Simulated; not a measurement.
# In2Ni3S2, PBE: a self-consistent calculation at fixed positions

Program: an electronic-structure code (development build), plane waves with its own PAW datasets. The cell is a known structure type with other elements put in, then strained and with its atoms displaced. It was generated, and needn't be a real material.

## Input

Lengths are in Å, energies in eV and positions fractional. Keys for the starting density, mixing and convergence are left out.

```yaml
crystal:
  lattice:
    - [-0.017567, -3.004906, 4.338102]
    - [2.426292, -1.534, -4.30443]
    - [2.863598, 1.615864, 4.33931]
  atoms:
    - { symbol: In, position: [0.997305, 0.996763, 0.990184] }
    - { symbol: Ni, position: [0.007922, 0.502838, 0.503302] }
    - { symbol: Ni, position: [0.49145, 0.994198, 0.484155] }
    - { symbol: Ni, position: [0.987225, 5.8e-05, 0.501567] }
    - { symbol: S, position: [0.717915, 0.272084, 0.827316] }
    - { symbol: S, position: [0.263585, 0.722986, 0.169256] }
    - { symbol: In, position: [0.497816, 0.517341, 0.501698] }
kpoints:
  mp_grid: { grid: [4, 4, 4], shift: [0.0, 0.5, 0.5] }
magnetization:
  spin_polarized: false
scf:
  occupations: { method: cold, width: 0.0846 }
  lower_state_search: "off"
hamiltonian:
  pseudopotentials: { kind: paw }
  xc: pbe
basis:
  ecutwfc: 420
```

## Result

- Free energy: -30521.2376 eV per cell, -4360.1768 eV per atom (its zero depends on the PAW datasets)
- Energy extrapolated to zero smearing: -30521.2370 eV per cell
- Valence electrons: 92
- k-points at the start of the run: 32
- Spin: not polarised

Electrons near each atom are the smooth valence density's integral over a sphere (radii in Å: In 1.40, Ni 1.38, S 1.32). The spheres may overlap, only waves up to 11 Å⁻¹ are summed, and the values aren't ionic charges.

| Atom | Electrons |
|---|---|
| In 1 | 11.48 |
| Ni 2 | 18.33 |
| Ni 3 | 18.36 |
| Ni 4 | 18.41 |
| S 5 | 5.73 |
| S 6 | 5.79 |
| In 7 | 11.65 |

Long-wave Fourier components of the smooth valence density, as its integral over the cell times exp(-iG·r), in electrons:

| h k l | d, Å | Re | Im |
|---|---|---|---|
| 0 0 1 | 4.480 | -43.2 | -0.33 |
| 1 -1 1 | 4.326 | 14.0 | -0.72 |
| 1 0 0 | 4.306 | 14.4 | -0.40 |
| 0 1 0 | 4.167 | 14.3 | 2.05 |
| 0 1 -1 | 3.751 | -3.73 | -0.44 |
| 1 -1 0 | 3.744 | -3.89 | 2.21 |
| 1 0 1 | 3.717 | -3.77 | 2.57 |
| 1 0 -1 | 2.720 | 4.25 | -1.37 |
| 1 -1 2 | 2.720 | 4.30 | 0.70 |
| 2 -1 1 | 2.639 | 4.76 | -3.62 |
| 0 1 1 | 2.637 | 3.80 | -2.28 |
| 1 -2 1 | 2.585 | 4.11 | 2.37 |
| 1 1 0 | 2.567 | 4.18 | 0.64 |
| 0 1 -2 | 2.330 | 9.29 | -2.02 |

This state isn't known to be the ground state.
